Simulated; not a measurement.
# Ge2DyRh2Hg4La4, r2SCAN: a self-consistent calculation at fixed positions

Program: an electronic-structure code (development build), plane waves with its own PAW datasets. The cell is a stack of two films. It was generated, and needn't be a real material.

## Input

Lengths are in Å, energies in eV and positions fractional. Keys for the starting density, mixing and convergence are left out.

```yaml
crystal:
  lattice:
    - [5.650082, 0.181905, 0.027883]
    - [-0.595242, 3.903126, -0.132967]
    - [0.075638, -0.515586, 16.026256]
  atoms:
    - { symbol: Ge, position: [0.027184, 0.02521, 0.224536] }
    - { symbol: Ge, position: [0.354357, 0.666234, 0.02875] }
    - { symbol: Dy, position: [0.684586, 0.283058, 0.125933] }
    - { symbol: Rh, position: [0.28748, 0.683233, 0.19134] }
    - { symbol: Rh, position: [0.136346, 0.10789, 0.066458] }
    - { symbol: Hg, position: [0.87358, 0.895297, 0.358186] }
    - { symbol: Hg, position: [0.320852, 0.90467, 0.535975] }
    - { symbol: Hg, position: [0.849337, 0.909578, 0.694643] }
    - { symbol: Hg, position: [0.366727, 0.91034, 0.872997] }
    - { symbol: La, position: [0.327606, 0.405788, 0.362438] }
    - { symbol: La, position: [0.826764, 0.449022, 0.531429] }
    - { symbol: La, position: [0.283999, 0.439264, 0.698249] }
    - { symbol: La, position: [0.807438, 0.44768, 0.878782] }
kpoints:
  mp_grid: { grid: [3, 5, 2], shift: [0.0, 0.0, 0.5] }
magnetization:
  spin_polarized: false
scf:
  occupations: { method: methfessel_paxton, width: 0.016 }
hamiltonian:
  pseudopotentials: { kind: paw }
  xc: r2scan
basis:
  ecutwfc: 500
```

## Result

- Free energy: -112424.1272 eV per cell, -8648.0098 eV per atom (its zero depends on the PAW datasets)
- Energy extrapolated to zero smearing: -112424.1271 eV per cell
- Valence electrons: 206
- k-points at the start of the run: 15
- Spin: not polarised

Electrons near each atom are the smooth valence density's integral over a sphere (radii in Å: Ge 1.40, Dy 1.40, Rh 1.40, Hg 1.40, La 1.40). The spheres may overlap, only waves up to 11 Å⁻¹ are summed, and the values aren't ionic charges.

| Atom | Electrons |
|---|---|
| Ge 1 | 13.52 |
| Ge 2 | 13.16 |
| Dy 3 | 17.79 |
| Rh 4 | 16.42 |
| Rh 5 | 16.32 |
| Hg 6 | 18.76 |
| Hg 7 | 18.69 |
| Hg 8 | 18.69 |
| Hg 9 | 18.67 |
| La 10 | 8.18 |
| La 11 | 8.16 |
| La 12 | 8.17 |
| La 13 | 8.10 |

Long-wave Fourier components of the smooth valence density, as its integral over the cell times exp(-iG·r), in electrons:

| h k l | d, Å | Re | Im |
|---|---|---|---|
| 0 0 1 | 16.000 | 13.4 | -19.4 |
| 0 0 2 | 8.000 | -3.29 | -23.7 |
| 1 0 0 | 5.613 | 8.40 | -24.4 |
| 0 0 3 | 5.333 | -10.0 | -6.59 |
| 1 0 1 | 5.298 | -18.9 | -27.7 |
| 1 0 -1 | 5.295 | -7.09 | -2.75 |
| 1 0 2 | 4.596 | -25.6 | -20.6 |
| 1 0 -2 | 4.593 | -14.6 | -14.2 |
| 0 0 4 | 4.000 | -20.2 | -4.20 |
| 0 1 0 | 3.914 | 36.0 | 21.9 |
| 1 0 3 | 3.868 | 38.8 | 6.81 |
| 1 0 -3 | 3.865 | 3.90 | 21.1 |
| 0 1 -1 | 3.861 | 2.11 | -13.7 |
| 0 1 1 | 3.746 | -16.7 | -10.3 |

This state isn't known to be the ground state.
